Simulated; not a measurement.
# BO, B3LYP: a self-consistent calculation at fixed positions

Program: an electronic-structure code (development build), plane waves with its own PAW datasets. The system is an isolated atom, molecule or cluster in a periodic box.

## Input

Lengths are in Å, energies in eV and positions fractional. Keys for the starting density, mixing and convergence are left out.

```yaml
crystal:
  lattice:
    - [10.896759, 0.0, 0.0]
    - [0.0, 10.896759, 0.0]
    - [0.0, 0.0, 10.896759]
  atoms:
    - { symbol: B, position: [0.5, 0.5, 0.426968691], spin: 0.5 }
    - { symbol: O, position: [0.5, 0.5, 0.573031309], spin: 0.5 }
kpoints:
  mp_grid: { grid: [1, 1, 1], shift: [0, 0, 0] }
magnetization:
  spin_polarized: true
scf:
  occupations: { method: gaussian, width: 0.0111 }
hamiltonian:
  pseudopotentials: { kind: paw }
  xc: b3lyp
basis:
  ecutwfc: 420
```

## Result

- Free energy: -720.6726 eV per cell, -360.3363 eV per atom (its zero depends on the PAW datasets)
- Valence electrons: 9
- k-points at the start of the run: 1
- Spin: collinear
- Total spin moment of the cell: about 1.0 μB

Electrons near each atom are the smooth valence density's integral over a sphere (radii in Å: B 1.15, O 0.95). The spheres may overlap, only waves up to 11 Å⁻¹ are summed, and the values aren't ionic charges. The spin moments are the program's own, from other spheres that don't overlap.

| Atom | Electrons | Spin moment, μB |
|---|---|---|
| B 1 | 2.23 | 0.22 |
| O 2 | 5.40 | 0.20 |

Long-wave Fourier components of the smooth valence density, as its integral over the cell times exp(-iG·r), in electrons:

| h k l | d, Å | Re | Im |
|---|---|---|---|
| 0 0 1 | 10.897 | -7.75 | 1.70 |
| 0 1 0 | 10.897 | -8.62 | 0.00 |
| 1 0 0 | 10.897 | -8.62 | 0.00 |
| 0 1 1 | 7.705 | 7.43 | -1.67 |
| 0 1 -1 | 7.705 | 7.43 | 1.67 |
| 1 0 1 | 7.705 | 7.43 | -1.67 |
| 1 0 -1 | 7.705 | 7.43 | 1.67 |
| 1 1 0 | 7.705 | 8.27 | 0.00 |
| 1 -1 0 | 7.705 | 8.27 | 0.00 |
| 1 1 1 | 6.291 | -7.14 | 1.65 |
| 1 1 -1 | 6.291 | -7.14 | -1.65 |
| 1 -1 1 | 6.291 | -7.14 | 1.65 |
| 1 -1 -1 | 6.291 | -7.14 | -1.65 |
| 0 0 2 | 5.448 | 4.71 | -3.02 |

This state isn't known to be the ground state.
